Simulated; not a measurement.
# Ba3Zn2Tl4, PBE: a self-consistent calculation at fixed positions

Program: an electronic-structure code (development build), plane waves with its own PAW datasets. The cell is disordered. It was generated, and needn't be a real material.

## Input

Lengths are in Å, energies in eV and positions fractional. Keys for the starting density, mixing and convergence are left out.

```yaml
crystal:
  lattice:
    - [6.642532, -0.111073, -0.410426]
    - [-0.529848, 7.703082, 0.184775]
    - [0.563887, -0.683786, 5.920836]
  atoms:
    - { symbol: Ba, position: [0.505846, 0.846456, 0.884788] }
    - { symbol: Ba, position: [0.178416, 0.405404, 0.160453] }
    - { symbol: Ba, position: [0.835986, 0.053853, 0.428863] }
    - { symbol: Zn, position: [0.049465, 0.976668, 0.91922] }
    - { symbol: Zn, position: [0.509859, 0.435648, 0.692931] }
    - { symbol: Tl, position: [0.673034, 0.321029, 0.071161] }
    - { symbol: Tl, position: [0.597808, 0.650954, 0.348406] }
    - { symbol: Tl, position: [0.907672, 0.589403, 0.784776] }
    - { symbol: Tl, position: [0.335819, 0.10773, 0.518512] }
kpoints:
  mp_grid: { grid: [3, 3, 3], shift: [0.0, 0.0, 0.0] }
magnetization:
  spin_polarized: false
scf:
  occupations: { method: fermi_dirac }
  lower_state_search: "off"
hamiltonian:
  pseudopotentials: { kind: paw }
  xc: pbe
basis:
  ecutwfc: 420
```

## Result

- Free energy: -70264.0562 eV per cell, -7807.1174 eV per atom (its zero depends on the PAW datasets)
- Energy extrapolated to zero smearing: -70263.9497 eV per cell
- Valence electrons: 106
- k-points at the start of the run: 14
- Spin: not polarised

Electrons near each atom are the smooth valence density's integral over a sphere (radii in Å: Ba 1.40, Zn 1.40, Tl 1.40). The spheres may overlap, only waves up to 11 Å⁻¹ are summed, and the values aren't ionic charges.

| Atom | Electrons |
|---|---|
| Ba 1 | 7.41 |
| Ba 2 | 7.39 |
| Ba 3 | 7.41 |
| Zn 4 | 11.01 |
| Zn 5 | 11.16 |
| Tl 6 | 11.37 |
| Tl 7 | 11.37 |
| Tl 8 | 11.29 |
| Tl 9 | 11.32 |

Long-wave Fourier components of the smooth valence density, as its integral over the cell times exp(-iG·r), in electrons:

| h k l | d, Å | Re | Im |
|---|---|---|---|
| 0 1 0 | 7.660 | -6.18 | -5.53 |
| 1 0 0 | 6.629 | -11.7 | 10.2 |
| 0 0 1 | 5.957 | 3.47 | 9.22 |
| 1 -1 0 | 5.234 | 18.3 | -15.3 |
| 0 1 -1 | 4.933 | 2.66 | 1.55 |
| 1 1 0 | 4.817 | 6.18 | -9.37 |
| 0 1 1 | 4.502 | -8.34 | 0.24 |
| 1 0 1 | 4.491 | 15.9 | 7.32 |
| 1 0 -1 | 4.373 | 10.8 | 0.20 |
| 1 -1 1 | 4.110 | 8.26 | -0.72 |
| 0 2 0 | 3.830 | 16.9 | -2.06 |
| 1 1 -1 | 3.821 | 13.7 | 1.57 |
| 1 -1 -1 | 3.775 | -26.4 | -3.47 |
| 1 1 1 | 3.675 | 8.28 | 1.23 |

This state isn't known to be the ground state.
